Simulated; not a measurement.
# Sc2In2Ag4, PBE: a self-consistent calculation at fixed positions

Program: an electronic-structure code (development build), plane waves with its own PAW datasets. The cell is strained, with displaced atoms. It was generated, and needn't be a real material.

## Input

Lengths are in Å, energies in eV and positions fractional. Keys for the starting density, mixing and convergence are left out.

```yaml
crystal:
  lattice:
    - [-6.821798, 3.516242, 3.495393]
    - [3.396832, 0.000642, 3.466617]
    - [3.381144, 3.440404, 0.016329]
  atoms:
    - { symbol: Sc, position: [0.26198, 0.734961, 0.771046] }
    - { symbol: Sc, position: [0.748382, 0.252081, 0.254988] }
    - { symbol: In, position: [0.990572, 0.988144, 0.016695] }
    - { symbol: In, position: [0.496003, 0.4723, 0.550964] }
    - { symbol: Ag, position: [0.132029, 0.399284, 0.372116] }
    - { symbol: Ag, position: [0.627023, 0.878064, 0.855264] }
    - { symbol: Ag, position: [0.375876, 0.11143, 0.137944] }
    - { symbol: Ag, position: [0.868605, 0.628012, 0.617633] }
kpoints:
  mp_grid: { grid: [3, 4, 4], shift: [0.0, 0.5, 0.5] }
magnetization:
  spin_polarized: false
scf:
  occupations: { method: fermi_dirac }
  lower_state_search: "off"
hamiltonian:
  pseudopotentials: { kind: paw }
  xc: pbe
basis:
  ecutwfc: 420
```

## Result

- Free energy: -45831.8760 eV per cell, -5728.9845 eV per atom (its zero depends on the PAW datasets)
- Energy extrapolated to zero smearing: -45831.8155 eV per cell
- Valence electrons: 124
- k-points at the start of the run: 24
- Spin: not polarised

Electrons near each atom are the smooth valence density's integral over a sphere (radii in Å: Sc 1.40, In 1.40, Ag 1.40). The spheres may overlap, only waves up to 11 Å⁻¹ are summed, and the values aren't ionic charges.

| Atom | Electrons |
|---|---|
| Sc 1 | 9.42 |
| Sc 2 | 9.42 |
| In 3 | 11.46 |
| In 4 | 11.51 |
| Ag 5 | 18.09 |
| Ag 6 | 18.13 |
| Ag 7 | 18.12 |
| Ag 8 | 18.10 |

Long-wave Fourier components of the smooth valence density, as the integral over the cell of the density times exp(-iG·r), in electrons:

| h k l | d, Å | Re | Im |
|---|---|---|---|
| 1 0 0 | 8.014 | -1.86 | 0.61 |
| 0 1 0 | 4.165 | -0.97 | 1.72 |
| 0 0 1 | 4.142 | -1.38 | 1.64 |
| 1 -1 -1 | 4.104 | 2.78 | -3.25 |
| 2 0 0 | 4.007 | 0.53 | 2.60 |
| 0 1 1 | 3.973 | 4.05 | -1.22 |
| 1 -1 0 | 3.973 | 1.08 | -0.39 |
| 1 0 -1 | 3.948 | 6.56 | 3.77 |
| 1 1 0 | 3.470 | -24.4 | 4.69 |
| 1 0 1 | 3.459 | -24.8 | -5.65 |
| 2 -1 -1 | 3.400 | -24.5 | 3.16 |
| 1 1 1 | 3.186 | 3.61 | -0.81 |
| 2 -1 0 | 3.159 | 3.02 | 3.58 |
| 2 0 -1 | 3.144 | 0.15 | -1.01 |

This state isn't known to be the ground state.
